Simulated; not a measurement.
# B3N6LiSr4, a composed functional: a self-consistent calculation at fixed positions

Program: an electronic-structure code (development build), plane waves with its own PAW datasets. The cell is strained, with displaced atoms. It was generated, and needn't be a real material.

## Input

Lengths are in Å, energies in eV and positions fractional. Keys for the starting density, mixing and convergence are left out.

```yaml
crystal:
  lattice:
    - [-3.768122, 3.775345, 3.78605]
    - [3.812794, -3.693878, 3.749255]
    - [3.687074, 3.61283, -3.704582]
  atoms:
    - { symbol: B, position: [0.02188, 0.49418, 0.502697] }
    - { symbol: B, position: [0.498081, 0.998337, 0.496031] }
    - { symbol: B, position: [0.491325, 0.54603, 0.030074] }
    - { symbol: "N", position: [0.973999, 0.301946, 0.297337] }
    - { symbol: "N", position: [0.319156, 0.996985, 0.292327] }
    - { symbol: "N", position: [0.028199, 0.725527, 0.730688] }
    - { symbol: "N", position: [0.664671, 0.997574, 0.684505] }
    - { symbol: "N", position: [0.32341, 0.32705, 0.020148] }
    - { symbol: "N", position: [0.681617, 0.694091, 0.017055] }
    - { symbol: Li, position: [0.982152, 0.003477, 0.995502] }
    - { symbol: Sr, position: [0.512434, 0.524914, 0.541142] }
    - { symbol: Sr, position: [0.492648, 0.958073, 0.97183] }
    - { symbol: Sr, position: [0.008451, 0.016806, 0.503602] }
    - { symbol: Sr, position: [0.015462, 0.532286, 0.002721] }
kpoints:
  mp_grid: { grid: [4, 4, 4], shift: [0.0, 0.5, 0.0] }
magnetization:
  spin_polarized: false
scf:
  occupations: { method: fermi_dirac }
  lower_state_search: "off"
hamiltonian:
  pseudopotentials: { kind: paw }
  xc: { exchange: { rpw86: 0.21, pbe: 0.79 }, correlation: pbesol }
basis:
  ecutwfc: 420
```

## Result

- Free energy: -17242.5970 eV per cell, -1231.6141 eV per atom (its zero depends on the PAW datasets)
- Energy extrapolated to zero smearing: -17242.5970 eV per cell
- Valence electrons: 82
- k-points at the start of the run: 32
- Spin: not polarised

Electrons near each atom are the smooth valence density's integral over a sphere (radii in Å: B 1.15, N 1.02, Li 1.40, Sr 1.40). The spheres may overlap, only waves up to 11 Å⁻¹ are summed, and the values aren't ionic charges.

| Atom | Electrons |
|---|---|
| B 1 | 3.61 |
| B 2 | 4.30 |
| B 3 | 4.10 |
| N 4 | 5.06 |
| N 5 | 5.00 |
| N 6 | 4.78 |
| N 7 | 5.13 |
| N 8 | 4.90 |
| N 9 | 5.14 |
| Li 10 | 2.84 |
| Sr 11 | 8.10 |
| Sr 12 | 8.21 |
| Sr 13 | 8.08 |
| Sr 14 | 8.14 |

Long-wave Fourier components of the smooth valence density, as its integral over the cell times exp(-iG·r), in electrons:

| h k l | d, Å | Re | Im |
|---|---|---|---|
| 0 1 0 | 5.347 | 3.66 | 4.96 |
| 1 0 0 | 5.333 | 0.94 | -1.32 |
| 1 -1 0 | 5.321 | 1.49 | 3.23 |
| 1 0 -1 | 5.282 | 2.09 | 0.87 |
| 0 1 -1 | 5.217 | 2.82 | 3.57 |
| 0 0 1 | 5.205 | 4.65 | 1.70 |
| 1 1 -1 | 3.767 | -5.14 | 1.18 |
| 1 -1 -1 | 3.749 | -6.02 | -0.05 |
| 1 -1 1 | 3.693 | -5.52 | -0.27 |
| 1 1 0 | 3.087 | -7.94 | -1.83 |
| 2 0 -1 | 3.085 | -12.3 | -1.11 |
| 1 -2 0 | 3.080 | -10.8 | 1.27 |
| 2 -1 -1 | 3.078 | -12.4 | -2.58 |
| 2 -1 0 | 3.071 | -10.7 | -1.18 |

This state isn't known to be the ground state.
